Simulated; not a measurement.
# Er2Cs2Se6Zn2, a composed functional +U: a self-consistent calculation at fixed positions

Program: an electronic-structure code (development build), plane waves with its own PAW datasets. The cell is a known structure type with other elements put in, then strained and with its atoms displaced. It was generated, and needn't be a real material.

## Input

Lengths are in Å, energies in eV and positions fractional. Keys for the starting density, mixing and convergence are left out.

```yaml
crystal:
  lattice:
    - [4.041199, -0.015265, -0.004635]
    - [2.049751, -7.667978, 0.026511]
    - [0.01225, 0.039897, -10.613715]
  atoms:
    - { symbol: Er, position: [0.019877, 0.012402, 0.017365] }
    - { symbol: Er, position: [0.997315, 0.002006, 0.505677] }
    - { symbol: Cs, position: [0.738022, 0.525976, 0.747362] }
    - { symbol: Cs, position: [0.224543, 0.488645, 0.247486] }
    - { symbol: Se, position: [0.400846, 0.235386, 0.935463] }
    - { symbol: Se, position: [0.650835, 0.721384, 0.440384] }
    - { symbol: Se, position: [0.642726, 0.770169, 0.051025] }
    - { symbol: Se, position: [0.40724, 0.230034, 0.547378] }
    - { symbol: Se, position: [0.04493, 0.900038, 0.749384] }
    - { symbol: Se, position: [0.921989, 0.099791, 0.257299] }
    - { symbol: Zn, position: [0.481666, 0.079718, 0.749276] }
    - { symbol: Zn, position: [0.548766, 0.918224, 0.250582] }
kpoints:
  mp_grid: { grid: [5, 3, 2], shift: [0.0, 0.5, 0.0] }
magnetization:
  spin_polarized: false
scf:
  occupations: { method: fermi_dirac }
hamiltonian:
  pseudopotentials: { kind: paw }
  xc: { exchange: r2scan, correlation: pbesol }
  hubbard:
    projectors: all-electron-ortho-atomic
    sites: [{ species: Er, l: f, u_eff: 2.03 }]
basis:
  ecutwfc: 500
```

## Result

- Free energy: -75190.3328 eV per cell, -6265.8611 eV per atom (its zero depends on the PAW datasets)
- Energy extrapolated to zero smearing: -75190.2096 eV per cell
- Valence electrons: 182
- k-points at the start of the run: 16
- Spin: not polarised

Electrons near each atom are the smooth valence density's integral over a sphere (radii in Å: Er 1.40, Cs 1.40, Se 1.40, Zn 1.40). The spheres may overlap, only waves up to 11 Å⁻¹ are summed, and the values aren't ionic charges.

| Atom | Electrons |
|---|---|
| Er 1 | 19.99 |
| Er 2 | 19.99 |
| Cs 3 | 6.71 |
| Cs 4 | 6.73 |
| Se 5 | 15.23 |
| Se 6 | 15.08 |
| Se 7 | 15.20 |
| Se 8 | 15.23 |
| Se 9 | 15.26 |
| Se 10 | 15.32 |
| Zn 11 | 11.51 |
| Zn 12 | 11.42 |

Eigenvalues of the Hubbard occupation matrices (for one spin):

- Er 1 4f: 0.05 0.67 0.99 1.00 1.00 1.00 1.00
- Er 2 4f: 0.04 0.67 1.00 1.00 1.00 1.00 1.00

Long-wave Fourier components of the smooth valence density, as its integral over the cell times exp(-iG·r), in electrons:

| h k l | d, Å | Re | Im |
|---|---|---|---|
| 0 0 1 | 10.614 | -1.29 | -1.41 |
| 0 1 0 | 7.660 | 72.0 | -1.16 |
| 0 1 -1 | 6.234 | -8.68 | -0.28 |
| 0 1 1 | 6.189 | 14.4 | 0.13 |
| 0 0 2 | 5.307 | 18.9 | -1.13 |
| 0 1 -2 | 4.378 | 6.25 | 4.43 |
| 0 1 2 | 4.347 | 9.37 | -8.59 |
| 1 1 0 | 3.915 | 1.80 | 4.31 |
| 1 0 0 | 3.900 | 2.27 | 8.28 |
| 0 2 0 | 3.830 | 10.7 | -10.3 |
| 1 1 1 | 3.673 | -17.8 | -1.13 |
| 1 1 -1 | 3.672 | 12.3 | -1.60 |
| 1 0 1 | 3.666 | 15.4 | -6.43 |
| 1 0 -1 | 3.656 | -16.7 | 0.47 |

This state isn't known to be the ground state.
